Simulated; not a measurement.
# Cd3Pd, a composed functional: a self-consistent calculation at fixed positions

Program: an electronic-structure code (development build), plane waves with its own PAW datasets. The cell is a known structure type with other elements put in, then strained and with its atoms displaced. It was generated, and needn't be a real material.

## Input

Lengths are in Å, energies in eV and positions fractional. Keys for the starting density, mixing and convergence are left out.

```yaml
crystal:
  lattice:
    - [4.35667, -0.019794, 0.041076]
    - [-0.019794, 4.341415, -0.083895]
    - [0.040654, -0.083033, 4.189201]
  atoms:
    - { symbol: Cd, position: [0.084441, 0.502192, 0.51606] }
    - { symbol: Cd, position: [0.532045, 0.026974, 0.496424] }
    - { symbol: Cd, position: [0.428839, 0.535736, 0.971808] }
    - { symbol: Pd, position: [0.088161, 0.968776, 0.030852] }
kpoints:
  mp_grid: { grid: [4, 4, 4], shift: [0.0, 0.0, 0.5] }
magnetization:
  spin_polarized: false
scf:
  occupations: { method: fermi_dirac }
  lower_state_search: "off"
hamiltonian:
  pseudopotentials: { kind: paw }
  xc:
    exchange: { pbe: { weight: 1.0, kappa: 0.501, mu: 0.1243 } }
    correlation: { pbe: { weight: 1.0, beta: 0.0768 } }
basis:
  ecutwfc: 420
```

## Result

- Free energy: -31398.1185 eV per cell, -7849.5296 eV per atom (its zero depends on the PAW datasets)
- Energy extrapolated to zero smearing: -31398.0927 eV per cell
- Valence electrons: 78
- k-points at the start of the run: 32
- Spin: not polarised

Electrons near each atom are the smooth valence density's integral over a sphere (radii in Å: Cd 1.40, Pd 1.40). The spheres may overlap, only waves up to 11 Å⁻¹ are summed, and the values aren't ionic charges.

| Atom | Electrons |
|---|---|
| Cd 1 | 18.88 |
| Cd 2 | 18.75 |
| Cd 3 | 19.02 |
| Pd 4 | 17.28 |

Long-wave Fourier components of the smooth valence density, as its integral over the cell times exp(-iG·r), in electrons:

| h k l | d, Å | Re | Im |
|---|---|---|---|
| 1 0 0 | 4.356 | -4.23 | -19.7 |
| 0 1 0 | 4.339 | -1.82 | 3.94 |
| 0 0 1 | 4.186 | -2.17 | 1.33 |
| 1 -1 0 | 3.087 | -6.21 | 7.56 |
| 0 1 -1 | 3.073 | -1.39 | 13.7 |
| 1 1 0 | 3.061 | 0.03 | 10.9 |
| 1 0 1 | 3.047 | 0.05 | -10.4 |
| 1 0 -1 | 2.990 | -1.16 | -5.06 |
| 0 1 1 | 2.956 | -1.71 | 1.09 |
| 1 -1 1 | 2.535 | 34.9 | -6.16 |
| 1 1 -1 | 2.488 | 42.3 | -10.5 |
| 1 1 1 | 2.454 | 38.5 | -11.4 |
| 1 -1 -1 | 2.437 | 39.8 | -4.88 |
| 2 0 0 | 2.178 | 24.3 | -12.4 |

This state isn't known to be the ground state.
